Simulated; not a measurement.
# Bi2Tb6, PBE: a self-consistent calculation at fixed positions

Program: an electronic-structure code (development build), plane waves with its own PAW datasets. The cell is a known structure type with other elements put in, then strained and with its atoms displaced. It was generated, and needn't be a real material.

## Input

Lengths are in Å, energies in eV and positions fractional. Keys for the starting density, mixing and convergence are left out.

```yaml
crystal:
  lattice:
    - [5.893617, -0.034623, -0.02699]
    - [-2.976793, 5.079604, 0.021725]
    - [-0.047832, 0.016843, 10.357195]
  atoms:
    - { symbol: Bi, position: [0.333804, 0.655863, 0.252857] }
    - { symbol: Bi, position: [0.663685, 0.333393, 0.743362] }
    - { symbol: Tb, position: [0.98488, 0.991472, 0.254372] }
    - { symbol: Tb, position: [0.031134, 0.047217, 0.73549] }
    - { symbol: Tb, position: [0.341183, 0.651232, 0.586865] }
    - { symbol: Tb, position: [0.726403, 0.326285, 0.071907] }
    - { symbol: Tb, position: [0.345567, 0.678361, 0.915649] }
    - { symbol: Tb, position: [0.682216, 0.362962, 0.406625] }
kpoints:
  mp_grid: { grid: [4, 4, 2], shift: [0.5, 0.0, 0.5] }
magnetization:
  spin_polarized: false
scf:
  occupations: { method: fermi_dirac }
  lower_state_search: "off"
hamiltonian:
  pseudopotentials: { kind: paw }
  xc: pbe
basis:
  ecutwfc: 420
```

## Result

- Free energy: -84427.5163 eV per cell, -10553.4395 eV per atom (its zero depends on the PAW datasets)
- Energy extrapolated to zero smearing: -84424.9470 eV per cell
- Valence electrons: 144
- k-points at the start of the run: 16
- Spin: not polarised

Electrons near each atom are the smooth valence density's integral over a sphere (radii in Å: Bi 1.40, Tb 1.40). The spheres may overlap, only waves up to 11 Å⁻¹ are summed, and the values aren't ionic charges.

| Atom | Electrons |
|---|---|
| Bi 1 | 12.88 |
| Bi 2 | 12.88 |
| Tb 3 | 16.81 |
| Tb 4 | 16.81 |
| Tb 5 | 16.82 |
| Tb 6 | 16.82 |
| Tb 7 | 16.81 |
| Tb 8 | 16.81 |

Long-wave Fourier components of the smooth valence density, as its integral over the cell times exp(-iG·r), in electrons:

| h k l | d, Å | Re | Im |
|---|---|---|---|
| 0 0 1 | 10.357 | -1.63 | 0.55 |
| 0 0 2 | 5.178 | -24.0 | -0.64 |
| 1 -1 0 | 5.119 | -12.4 | 7.26 |
| 1 0 0 | 5.067 | -7.07 | 1.99 |
| 0 1 0 | 5.062 | -15.1 | -3.09 |
| 1 -1 -1 | 4.607 | -2.74 | 1.24 |
| 1 -1 1 | 4.572 | -14.8 | 4.31 |
| 1 0 -1 | 4.563 | -10.3 | 6.55 |
| 0 1 1 | 4.554 | 1.41 | -0.11 |
| 0 1 -1 | 4.542 | 3.32 | -1.20 |
| 1 0 1 | 4.540 | 13.1 | -2.45 |
| 1 -1 -2 | 3.658 | -36.6 | -0.76 |
| 1 0 -2 | 3.633 | -25.6 | 8.70 |
| 0 1 2 | 3.626 | -31.3 | 0.36 |

This state isn't known to be the ground state.
